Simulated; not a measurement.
# P3Al, PBE: a self-consistent calculation at fixed positions

Program: an electronic-structure code (development build), plane waves with its own PAW datasets. The cell is a known structure type with other elements put in, then strained and with its atoms displaced. It was generated, and needn't be a real material.

## Input

Lengths are in Å, energies in eV and positions fractional. Keys for the starting density, mixing and convergence are left out.

```yaml
crystal:
  lattice:
    - [3.091098, 0.008533, 0.007694]
    - [-1.538159, 2.685642, -0.006187]
    - [0.018841, -0.006616, 7.594333]
  atoms:
    - { symbol: P, position: [0.057399, 0.991792, 0.971871] }
    - { symbol: P, position: [0.313777, 0.682448, 0.346705] }
    - { symbol: P, position: [0.763581, 0.346677, 0.65625] }
    - { symbol: Al, position: [0.000431, 0.963907, 0.473213] }
kpoints:
  mp_grid: { grid: [7, 7, 3], shift: [0.5, 0.5, 0.5] }
magnetization:
  spin_polarized: false
scf:
  occupations: { method: fermi_dirac }
  lower_state_search: "off"
hamiltonian:
  pseudopotentials: { kind: paw }
  xc: pbe
basis:
  ecutwfc: 420
```

## Result

- Free energy: -2798.0329 eV per cell, -699.5082 eV per atom (its zero depends on the PAW datasets)
- Energy extrapolated to zero smearing: -2797.9891 eV per cell
- Valence electrons: 18
- k-points at the start of the run: 74
- Spin: not polarised

Electrons near each atom are the smooth valence density's integral over a sphere (radii in Å: P 1.39, Al 1.40). The spheres may overlap, only waves up to 11 Å⁻¹ are summed, and the values aren't ionic charges.

| Atom | Electrons |
|---|---|
| P 1 | 3.84 |
| P 2 | 5.15 |
| P 3 | 4.67 |
| Al 4 | 4.13 |

Long-wave Fourier components of the smooth valence density, as its integral over the cell times exp(-iG·r), in electrons:

| h k l | d, Å | Re | Im |
|---|---|---|---|
| 0 0 1 | 7.594 | -2.99 | 0.35 |
| 0 0 2 | 3.797 | 1.58 | 1.38 |
| 0 1 0 | 2.690 | 0.23 | 0.39 |
| 1 0 0 | 2.687 | 1.09 | -0.37 |
| 1 -1 0 | 2.674 | -0.64 | -0.23 |
| 0 1 -1 | 2.537 | -0.21 | -0.17 |
| 1 0 1 | 2.535 | -0.84 | 0.21 |
| 0 1 1 | 2.534 | 3.01 | -0.16 |
| 0 0 3 | 2.531 | 2.87 | 0.24 |
| 1 0 -1 | 2.530 | 2.60 | -0.91 |
| 1 -1 1 | 2.526 | 2.84 | -0.53 |
| 1 -1 -1 | 2.518 | 0.56 | -0.52 |
| 0 1 -2 | 2.197 | 1.75 | -0.22 |
| 1 0 2 | 2.197 | 1.76 | -0.32 |

This state isn't known to be the ground state.
